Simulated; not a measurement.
# H4K4, PBE: a self-consistent calculation at fixed positions

Program: an electronic-structure code (development build), plane waves with its own PAW datasets. The cell is a crystal's, with a point defect. It was generated, and needn't be a real material.

## Input

Lengths are in Å, energies in eV and positions fractional. Keys for the starting density, mixing and convergence are left out.

```yaml
crystal:
  lattice:
    - [-2.894547, -0.114865, 2.81275]
    - [2.60125, -5.589391, 2.749182]
    - [3.018984, 5.777395, 2.707457]
  atoms:
    - { symbol: H, position: [0.979701, 0.01024, 0.007467] }
    - { symbol: K, position: [0.012296, 0.50268, 0.497247] }
    - { symbol: K, position: [0.490161, 0.999818, 0.507293] }
    - { symbol: K, position: [0.507496, 0.49928, 0.001989] }
    - { symbol: H, position: [0.009502, 0.231104, 0.749797] }
    - { symbol: K, position: [0.010652, 0.742694, 0.244279] }
    - { symbol: H, position: [0.478675, 0.246094, 0.239218] }
    - { symbol: H, position: [0.485266, 0.770319, 0.7551] }
kpoints:
  mp_grid: { grid: [5, 3, 3], shift: [0.0, 0.0, 0.0] }
magnetization:
  spin_polarized: false
scf:
  occupations: { method: fermi_dirac }
  lower_state_search: "off"
hamiltonian:
  pseudopotentials: { kind: paw }
  xc: pbe
basis:
  ecutwfc: 420
```

## Result

- Free energy: -6209.0303 eV per cell, -776.1288 eV per atom (its zero depends on the PAW datasets)
- Energy extrapolated to zero smearing: -6209.0049 eV per cell
- Valence electrons: 40
- k-points at the start of the run: 23
- Spin: not polarised

Electrons near each atom are the smooth valence density's integral over a sphere (radii in Å: H 0.66, K 1.40). The spheres may overlap, only waves up to 11 Å⁻¹ are summed, and the values aren't ionic charges.

| Atom | Electrons |
|---|---|
| H 1 | 0.50 |
| K 2 | 7.86 |
| K 3 | 7.88 |
| K 4 | 7.88 |
| H 5 | 0.58 |
| K 6 | 7.94 |
| H 7 | 0.55 |
| H 8 | 0.56 |

Long-wave Fourier components of the smooth valence density, as its integral over the cell times exp(-iG·r), in electrons:

| h k l | d, Å | Re | Im |
|---|---|---|---|
| 0 0 1 | 6.584 | -6.18 | -6.40 |
| 0 1 0 | 6.306 | -6.52 | 6.44 |
| 0 1 -1 | 5.672 | -12.1 | -1.10 |
| 1 0 0 | 4.030 | -0.23 | -1.16 |
| 0 1 1 | 3.912 | 0.10 | 0.92 |
| 1 0 -1 | 3.525 | -4.34 | 6.11 |
| 0 1 -2 | 3.468 | -4.99 | -3.95 |
| 1 1 0 | 3.410 | -4.64 | 4.47 |
| 1 -1 0 | 3.381 | -5.22 | -4.62 |
| 1 1 -1 | 3.375 | 9.26 | 0.24 |
| 1 0 1 | 3.355 | -4.85 | -3.67 |
| 0 2 -1 | 3.345 | -4.39 | -4.42 |
| 0 0 2 | 3.292 | 9.00 | -0.97 |
| 1 -1 1 | 3.201 | 9.04 | -0.27 |

This state isn't known to be the ground state.
